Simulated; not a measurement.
# K4Au2Sb2, RPBE: a self-consistent calculation at fixed positions

Program: an electronic-structure code (development build), plane waves with its own PAW datasets. The cell is a known structure type with other elements put in, then strained and with its atoms displaced. It was generated, and needn't be a real material.

## Input

Lengths are in Å, energies in eV and positions fractional. Keys for the starting density, mixing and convergence are left out.

```yaml
crystal:
  lattice:
    - [5.217677, 4.144606, -0.040396]
    - [5.20591, -4.129788, 0.030021]
    - [0.006241, 0.053344, -6.227574]
  atoms:
    - { symbol: K, position: [0.678593, 0.986148, 0.781402] }
    - { symbol: K, position: [0.300882, 0.01921, 0.267244] }
    - { symbol: K, position: [0.965103, 0.695589, 0.22442] }
    - { symbol: K, position: [0.051748, 0.348638, 0.726726] }
    - { symbol: Au, position: [0.502658, 0.486727, 0.992938] }
    - { symbol: Au, position: [0.503119, 0.526655, 0.490907] }
    - { symbol: Sb, position: [0.262645, 0.753027, 0.788966] }
    - { symbol: Sb, position: [0.770637, 0.237835, 0.242627] }
kpoints:
  mp_grid: { grid: [3, 3, 3], shift: [0.0, 0.0, 0.5] }
magnetization:
  spin_polarized: false
scf:
  occupations: { method: fermi_dirac, width: 0.095 }
  lower_state_search: "off"
hamiltonian:
  pseudopotentials: { kind: paw }
  xc: rpbe
basis:
  ecutwfc: 420
```

## Result

- Free energy: -45485.2395 eV per cell, -5685.6549 eV per atom (its zero depends on the PAW datasets)
- Energy extrapolated to zero smearing: -45485.2394 eV per cell
- Valence electrons: 104
- k-points at the start of the run: 14
- Spin: not polarised

Electrons near each atom are the smooth valence density's integral over a sphere (radii in Å: K 1.40, Au 1.40, Sb 1.40). The spheres may overlap, only waves up to 11 Å⁻¹ are summed, and the values aren't ionic charges.

| Atom | Electrons |
|---|---|
| K 1 | 7.84 |
| K 2 | 7.84 |
| K 3 | 7.84 |
| K 4 | 7.84 |
| Au 5 | 17.93 |
| Au 6 | 17.82 |
| Sb 7 | 13.31 |
| Sb 8 | 13.19 |

Long-wave Fourier components of the smooth valence density, as the integral over the cell of the density times exp(-iG·r), in electrons:

| h k l | d, Å | Re | Im |
|---|---|---|---|
| 1 0 0 | 6.489 | -24.5 | -0.57 |
| 0 1 0 | 6.471 | -24.3 | 2.16 |
| 0 0 1 | 6.227 | 4.60 | -0.69 |
| 1 1 0 | 5.212 | 40.6 | -2.28 |
| 1 0 1 | 4.526 | 14.0 | -3.12 |
| 0 1 -1 | 4.514 | 13.4 | 2.61 |
| 1 0 -1 | 4.460 | -14.6 | 3.14 |
| 0 1 1 | 4.460 | -11.9 | -1.73 |
| 1 -1 0 | 4.137 | 0.63 | 3.20 |
| 1 1 1 | 4.000 | 1.43 | 3.67 |
| 1 1 -1 | 3.993 | 4.99 | 9.04 |
| 1 -1 1 | 3.473 | -22.8 | -4.97 |
| 1 -1 -1 | 3.419 | 16.7 | -1.18 |
| 2 0 0 | 3.245 | 8.06 | 1.06 |

This state isn't known to be the ground state.
